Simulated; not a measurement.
# HfPd, r2SCAN: a self-consistent calculation at fixed positions

Program: an electronic-structure code (development build), plane waves with its own PAW datasets. The cell is a crystal's, with a point defect. It was generated, and needn't be a real material.

## Input

Lengths are in Å, energies in eV and positions fractional. Keys for the starting density, mixing and convergence are left out.

```yaml
crystal:
  lattice:
    - [0.048455, 3.123815, -0.025159]
    - [3.091143, 0.048455, 0.079324]
    - [1.43048, 1.630321, -5.487918]
  atoms:
    - { symbol: Hf, position: [0.323447, 0.343075, 0.310437] }
    - { symbol: Pd, position: [0.007128, 0.013977, 0.001372] }
kpoints:
  mp_grid: { grid: [6, 6, 3], shift: [0.0, 0.5, 0.0] }
magnetization:
  spin_polarized: false
scf:
  occupations: { method: fermi_dirac }
  lower_state_search: "off"
hamiltonian:
  pseudopotentials: { kind: paw }
  xc: r2scan
basis:
  ecutwfc: 500
```

## Result

- Free energy: -22718.0288 eV per cell, -11359.0144 eV per atom (its zero depends on the PAW datasets)
- Energy extrapolated to zero smearing: -22717.9997 eV per cell
- Valence electrons: 44
- k-points at the start of the run: 54
- Spin: not polarised

Electrons near each atom are the smooth valence density's integral over a sphere (radii in Å: Hf 1.40, Pd 1.40). The spheres may overlap, only waves up to 11 Å⁻¹ are summed, and the values aren't ionic charges.

| Atom | Electrons |
|---|---|
| Hf 1 | 23.88 |
| Pd 2 | 17.27 |

Long-wave Fourier components of the smooth valence density, as the integral over the cell of the density times exp(-iG·r), in electrons:

| h k l | d, Å | Re | Im |
|---|---|---|---|
| 0 0 1 | 5.509 | 7.37 | -21.1 |
| 1 0 1 | 3.018 | 0.10 | 12.2 |
| 0 1 0 | 3.013 | 2.06 | -15.4 |
| 1 0 0 | 2.990 | 3.88 | -15.9 |
| 0 1 1 | 2.934 | 1.63 | 12.7 |
| 0 0 2 | 2.755 | -1.26 | 10.9 |
| 0 1 -1 | 2.425 | 24.0 | -3.72 |
| 1 0 2 | 2.399 | 23.2 | 4.38 |
| 1 0 -1 | 2.359 | 23.7 | -1.44 |
| 0 1 2 | 2.306 | 22.7 | 2.16 |
| 1 1 1 | 2.231 | 22.0 | 0.75 |
| 1 -1 0 | 2.161 | 21.4 | 1.99 |
| 1 1 0 | 2.086 | 1.37 | 9.99 |
| 1 1 2 | 2.050 | 4.61 | -13.3 |

This state isn't known to be the ground state.
